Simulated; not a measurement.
# I4F4O8, r2SCAN: a self-consistent calculation at fixed positions

Program: an electronic-structure code (development build), plane waves with its own PAW datasets. The cell is strained, with displaced atoms. It was generated, and needn't be a real material.

## Input

Lengths are in Å, energies in eV and positions fractional. Keys for the starting density, mixing and convergence are left out.

```yaml
crystal:
  lattice:
    - [5.680252, -0.117371, -0.024509]
    - [-0.122223, 5.517892, -0.178659]
    - [-0.034634, -0.242436, 7.445705]
  atoms:
    - { symbol: I, position: [0.209779, 0.596351, 0.173628] }
    - { symbol: I, position: [0.289199, 0.405094, 0.649104] }
    - { symbol: I, position: [0.689821, 0.897459, 0.814907] }
    - { symbol: I, position: [0.786753, 0.117608, 0.335976] }
    - { symbol: F, position: [0.36311, 0.296521, 0.099561] }
    - { symbol: F, position: [0.14826, 0.682768, 0.572332] }
    - { symbol: F, position: [0.866544, 0.188439, 0.922758] }
    - { symbol: F, position: [0.643716, 0.811813, 0.408522] }
    - { symbol: O, position: [0.948229, 0.456122, 0.261283] }
    - { symbol: O, position: [0.563154, 0.550661, 0.737488] }
    - { symbol: O, position: [0.429728, 0.042373, 0.755761] }
    - { symbol: O, position: [0.091965, 0.947871, 0.275701] }
    - { symbol: O, position: [0.106292, 0.666434, 0.94741] }
    - { symbol: O, position: [0.395976, 0.349202, 0.458189] }
    - { symbol: O, position: [0.612596, 0.833451, 0.04712] }
    - { symbol: O, position: [0.918966, 0.172764, 0.542552] }
kpoints:
  mp_grid: { grid: [3, 3, 3], shift: [0.5, 0.0, 0.0] }
magnetization:
  spin_polarized: false
scf:
  occupations: { method: fermi_dirac }
  lower_state_search: "off"
hamiltonian:
  pseudopotentials: { kind: paw }
  xc: r2scan
basis:
  ecutwfc: 500
```

## Result

- Free energy: -37875.4786 eV per cell, -2367.2174 eV per atom (its zero depends on the PAW datasets)
- Energy extrapolated to zero smearing: -37875.4786 eV per cell
- Valence electrons: 144
- k-points at the start of the run: 14
- Spin: not polarised

Electrons near each atom are the smooth valence density's integral over a sphere (radii in Å: I 1.40, F 0.96, O 0.95). The spheres may overlap, only waves up to 11 Å⁻¹ are summed, and the values aren't ionic charges.

| Atom | Electrons |
|---|---|
| I 1 | 15.67 |
| I 2 | 16.66 |
| I 3 | 15.79 |
| I 4 | 15.64 |
| F 5 | 6.72 |
| F 6 | 6.77 |
| F 7 | 6.72 |
| F 8 | 6.73 |
| O 9 | 5.82 |
| O 10 | 5.84 |
| O 11 | 5.79 |
| O 12 | 5.61 |
| O 13 | 5.67 |
| O 14 | 6.09 |
| O 15 | 5.70 |
| O 16 | 5.86 |

Long-wave Fourier components of the smooth valence density, as the integral over the cell of the density times exp(-iG·r), in electrons:

| h k l | d, Å | Re | Im |
|---|---|---|---|
| 0 0 1 | 7.434 | -5.57 | -1.54 |
| 1 0 0 | 5.676 | -1.52 | -2.70 |
| 0 1 0 | 5.505 | -1.73 | -0.41 |
| 0 1 -1 | 4.569 | 4.67 | 10.2 |
| 1 0 -1 | 4.536 | 0.80 | 19.7 |
| 1 0 1 | 4.487 | -2.68 | -16.6 |
| 0 1 1 | 4.292 | 0.02 | 13.4 |
| 1 -1 0 | 4.040 | -2.54 | 43.4 |
| 1 1 0 | 3.869 | -1.12 | 38.4 |
| 0 0 2 | 3.717 | -14.5 | 0.28 |
| 1 -1 1 | 3.611 | -10.4 | 11.0 |
| 1 1 -1 | 3.510 | -9.97 | 11.3 |
| 1 -1 -1 | 3.492 | -6.74 | -14.8 |
| 1 1 1 | 3.359 | -6.51 | -14.4 |

This state isn't known to be the ground state.
